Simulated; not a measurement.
# BrYS4Bi2, r2SCAN: a self-consistent calculation at fixed positions

Program: an electronic-structure code (development build), plane waves with its own PAW datasets. The cell is a known structure type with other elements put in, then strained and with its atoms displaced. It was generated, and needn't be a real material.

## Input

Lengths are in Å, energies in eV and positions fractional. Keys for the starting density, mixing and convergence are left out.

```yaml
crystal:
  lattice:
    - [4.211663, 0.010638, 0.032328]
    - [0.010638, 4.216227, -0.023857]
    - [0.076424, -0.056399, 9.814702]
  atoms:
    - { symbol: Br, position: [0.993514, 0.981884, 0.526397] }
    - { symbol: "Y", position: [0.954462, 0.991434, 0.017501] }
    - { symbol: S, position: [0.508242, 0.072973, 0.828369] }
    - { symbol: S, position: [0.051797, 0.484814, 0.848398] }
    - { symbol: S, position: [0.464534, 0.929815, 0.163826] }
    - { symbol: S, position: [0.005693, 0.472053, 0.144995] }
    - { symbol: Bi, position: [0.453898, 0.604342, 0.72348] }
    - { symbol: Bi, position: [0.463996, 0.531386, 0.301862] }
kpoints:
  mp_grid: { grid: [4, 4, 2], shift: [0.0, 0.0, 0.0] }
magnetization:
  spin_polarized: false
scf:
  occupations: { method: fermi_dirac }
  lower_state_search: "off"
hamiltonian:
  pseudopotentials: { kind: paw }
  xc: r2scan
basis:
  ecutwfc: 500
```

## Result

- Free energy: -35098.8022 eV per cell, -4387.3503 eV per atom (its zero depends on the PAW datasets)
- Energy extrapolated to zero smearing: -35098.7982 eV per cell
- Valence electrons: 72
- k-points at the start of the run: 20
- Spin: not polarised

Electrons near each atom are the smooth valence density's integral over a sphere (radii in Å: Br 1.40, Y 1.40, S 1.32, Bi 1.40). The spheres may overlap, only waves up to 11 Å⁻¹ are summed, and the values aren't ionic charges.

| Atom | Electrons |
|---|---|
| Br 1 | 6.06 |
| Y 2 | 9.25 |
| S 3 | 5.81 |
| S 4 | 5.86 |
| S 5 | 5.88 |
| S 6 | 5.73 |
| Bi 7 | 13.29 |
| Bi 8 | 12.97 |

Long-wave Fourier components of the smooth valence density, as its integral over the cell times exp(-iG·r), in electrons:

| h k l | d, Å | Re | Im |
|---|---|---|---|
| 0 0 1 | 9.813 | 8.97 | 0.84 |
| 0 0 2 | 4.907 | -14.2 | -0.64 |
| 0 1 0 | 4.216 | -7.37 | 8.11 |
| 1 0 0 | 4.211 | -8.65 | -5.15 |
| 1 0 1 | 3.892 | 8.61 | 1.25 |
| 0 1 -1 | 3.890 | 7.58 | -3.50 |
| 0 1 1 | 3.858 | 4.39 | -0.94 |
| 1 0 -1 | 3.848 | 6.88 | 2.24 |
| 0 0 3 | 3.271 | 1.68 | -3.81 |
| 1 0 2 | 3.220 | 24.9 | 1.28 |
| 0 1 -2 | 3.216 | 17.5 | 0.04 |
| 0 1 2 | 3.180 | 23.0 | -10.1 |
| 1 0 -2 | 3.171 | 22.7 | 10.5 |
| 1 1 0 | 2.987 | 13.1 | -0.46 |

This state isn't known to be the ground state.
